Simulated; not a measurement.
# B2Lu, PBE: a self-consistent calculation at fixed positions

Program: an electronic-structure code (development build), plane waves with its own PAW datasets. The cell is strained, with displaced atoms. It was generated, and needn't be a real material.

## Input

Lengths are in Å, energies in eV and positions fractional. Keys for the starting density, mixing and convergence are left out.

```yaml
crystal:
  lattice:
    - [3.161973, 0.014027, -0.029546]
    - [-1.568839, 2.695781, -0.006229]
    - [-0.033752, -0.027704, 3.631734]
  atoms:
    - { symbol: B, position: [0.30494, 0.632892, 0.559164] }
    - { symbol: B, position: [0.645974, 0.317525, 0.509327] }
    - { symbol: Lu, position: [0.92921, 0.953639, 0.954662] }
kpoints:
  mp_grid: { grid: [7, 7, 5], shift: [0.5, 0.5, 0.5] }
magnetization:
  spin_polarized: false
scf:
  occupations: { method: fermi_dirac }
  lower_state_search: "off"
hamiltonian:
  pseudopotentials: { kind: paw }
  xc: pbe
basis:
  ecutwfc: 420
```

## Result

- Free energy: -15045.3681 eV per cell, -5015.1227 eV per atom (its zero depends on the PAW datasets)
- Energy extrapolated to zero smearing: -15045.3565 eV per cell
- Valence electrons: 31
- k-points at the start of the run: 123
- Spin: not polarised

Electrons near each atom are the smooth valence density's integral over a sphere (radii in Å: B 1.15, Lu 1.40). The spheres may overlap, only waves up to 11 Å⁻¹ are summed, and the values aren't ionic charges.

| Atom | Electrons |
|---|---|
| B 1 | 3.34 |
| B 2 | 3.26 |
| Lu 3 | 23.53 |

Long-wave Fourier components of the smooth valence density, as the integral over the cell of the density times exp(-iG·r), in electrons:

| h k l | d, Å | Re | Im |
|---|---|---|---|
| 0 0 1 | 3.631 | 14.8 | 6.22 |
| 1 0 0 | 2.739 | 13.5 | 6.82 |
| 1 -1 0 | 2.719 | 14.8 | 2.49 |
| 0 1 0 | 2.703 | 14.1 | 4.44 |
| 1 0 -1 | 2.212 | 14.1 | 2.41 |
| 1 -1 -1 | 2.185 | 14.4 | -1.57 |
| 0 1 -1 | 2.184 | 14.6 | 0.48 |
| 1 -1 1 | 2.168 | 12.7 | 5.60 |
| 1 0 1 | 2.162 | 10.9 | 8.89 |
| 0 1 1 | 2.152 | 11.8 | 7.23 |
| 0 0 2 | 1.815 | 9.94 | 5.71 |
| 2 -1 0 | 1.581 | 7.81 | 5.23 |
| 1 1 0 | 1.571 | 6.96 | 6.19 |
| 1 -2 0 | 1.560 | 9.12 | -1.27 |

This state isn't known to be the ground state.
